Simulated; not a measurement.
# B2Ru2, PBE with spin-orbit coupling: a self-consistent calculation at fixed positions

Program: an electronic-structure code (development build), plane waves with its own PAW datasets. The cell is a known structure type with other elements put in, at an estimated volume. It was generated, and needn't be a real material.

## Input

Lengths are in Å, energies in eV and positions fractional. Keys for the starting density, mixing and convergence are left out.

```yaml
crystal:
  lattice:
    - [0.0, 4.2212561, 4.2212561]
    - [2.11062805, 0.0, 2.11062805]
    - [2.11062805, 2.11062805, 0.0]
  atoms:
    - { symbol: B, position: [0.0, 0.0, 0.0] }
    - { symbol: B, position: [0.5, 0.0, 0.0] }
    - { symbol: Ru, position: [0.25, 0.5, 0.5], spin: 2, spin_axis: [0.70711, 0.70711, 0.0] }
    - { symbol: Ru, position: [0.75, 0.5, 0.5], spin: 2, spin_axis: [0.70711, 0.70711, 0.0] }
kpoints:
  mp_grid: { grid: [4, 7, 7], shift: [0.5, 0.0, 0.0] }
magnetization:
  noncollinear: true
  spin_orbit: true
scf:
  occupations: { method: gaussian, width: 0.2764 }
hamiltonian:
  pseudopotentials: { kind: paw_fr }
  xc: pbe
basis:
  ecutwfc: 420
```

## Result

- Free energy: -12071.4497 eV per cell, -3017.8624 eV per atom (its zero depends on the PAW datasets)
- Energy extrapolated to zero smearing: -12071.3764 eV per cell
- Valence electrons: 38
- k-points at the start of the run: 98
- Spin: spinor wavefunctions, with every site's spin moment under 0.01 μB

Electrons near each atom are the smooth valence density's integral over a sphere (radii in Å: B 1.15, Ru 1.40). The spheres may overlap, only waves up to 11 Å⁻¹ are summed, and the values aren't ionic charges.

| Atom | Electrons |
|---|---|
| B 1 | 3.45 |
| B 2 | 3.45 |
| Ru 3 | 15.90 |
| Ru 4 | 15.90 |

Long-wave Fourier components of the smooth valence density, as its integral over the cell times exp(-iG·r), in electrons:

| h k l | d, Å | Re | Im |
|---|---|---|---|
| 0 0 1 | 2.437 | -13.6 | 0.00 |
| 0 1 0 | 2.437 | -13.6 | 0.00 |
| 2 0 0 | 2.437 | -13.6 | 0.00 |
| 2 1 1 | 2.437 | -13.6 | 0.00 |
| 0 1 1 | 2.111 | 13.8 | 0.00 |
| 2 0 1 | 2.111 | 13.8 | 0.00 |
| 2 1 0 | 2.111 | 13.8 | 0.00 |
| 0 1 -1 | 1.492 | 6.23 | 0.00 |
| 2 0 -1 | 1.492 | 6.23 | 0.00 |
| 2 1 2 | 1.492 | 6.22 | 0.00 |
| 2 2 1 | 1.492 | 6.22 | 0.00 |
| 2 -1 0 | 1.492 | 6.23 | 0.00 |
| 4 1 1 | 1.492 | 6.23 | 0.00 |
| 0 1 2 | 1.273 | -3.71 | 0.00 |

This state isn't known to be the ground state.
